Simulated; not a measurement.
# Co5Gd, PBE: a self-consistent calculation at fixed positions

Program: an electronic-structure code (development build), plane waves with its own PAW datasets. The cell matches entry 1524812 of the Crystallography Open Database, at 0.977 times its volume per atom.

## Input

Lengths are in Å, energies in eV and positions fractional. Keys for the starting density, mixing and convergence are left out.

```yaml
crystal:
  lattice:
    - [4.921436, 0.0, 0.0]
    - [-2.460718, 4.262093, 0.0]
    - [0.0, 0.0, 3.957986]
  atoms:
    - { symbol: Co, position: [0.5, 0.0, 0.5] }
    - { symbol: Co, position: [0.5, 0.5, 0.5] }
    - { symbol: Co, position: [0.0, 0.5, 0.5] }
    - { symbol: Co, position: [0.3333, 0.6667, 0.0] }
    - { symbol: Co, position: [0.6666, 0.3333, 0.0] }
    - { symbol: Gd, position: [0.0, 0.0, 0.0] }
kpoints:
  mp_grid: { grid: [4, 4, 5], shift: [0.0, 0.0, 0.5] }
magnetization:
  spin_polarized: false
scf:
  occupations: { method: fermi_dirac }
  lower_state_search: "off"
hamiltonian:
  pseudopotentials: { kind: paw }
  xc: pbe
basis:
  ecutwfc: 420
```

## Result

- Free energy: -34955.8992 eV per cell, -5825.9832 eV per atom (its zero depends on the PAW datasets)
- Energy extrapolated to zero smearing: -34955.3485 eV per cell
- Valence electrons: 103
- k-points at the start of the run: 21
- Spin: not polarised

Electrons near each atom are the smooth valence density's integral over a sphere (radii in Å: Co 1.39, Gd 1.40). The spheres may overlap, only waves up to 11 Å⁻¹ are summed, and the values aren't ionic charges.

| Atom | Electrons |
|---|---|
| Co 1 | 16.92 |
| Co 2 | 16.93 |
| Co 3 | 16.93 |
| Co 4 | 16.92 |
| Co 5 | 16.92 |
| Gd 6 | 15.91 |

Long-wave Fourier components of the smooth valence density, as its integral over the cell times exp(-iG·r), in electrons:

| h k l | d, Å | Re | Im |
|---|---|---|---|
| 0 1 0 | 4.262 | -15.6 | 0.00 |
| 1 0 0 | 4.262 | -15.6 | 0.00 |
| 1 -1 0 | 4.262 | -15.6 | 0.00 |
| 0 0 1 | 3.958 | -1.28 | 0.00 |
| 0 1 1 | 2.900 | 10.2 | 0.00 |
| 0 1 -1 | 2.900 | 10.2 | 0.00 |
| 1 0 1 | 2.900 | 10.2 | 0.00 |
| 1 0 -1 | 2.900 | 10.2 | 0.00 |
| 1 -1 1 | 2.900 | 10.2 | 0.00 |
| 1 -1 -1 | 2.900 | 10.2 | 0.00 |
| 1 1 0 | 2.461 | 19.7 | 0.01 |
| 1 -2 0 | 2.461 | 19.7 | 0.01 |
| 2 -1 0 | 2.461 | 19.7 | 0.01 |
| 0 2 0 | 2.131 | 27.2 | 0.00 |

This state isn't known to be the ground state.
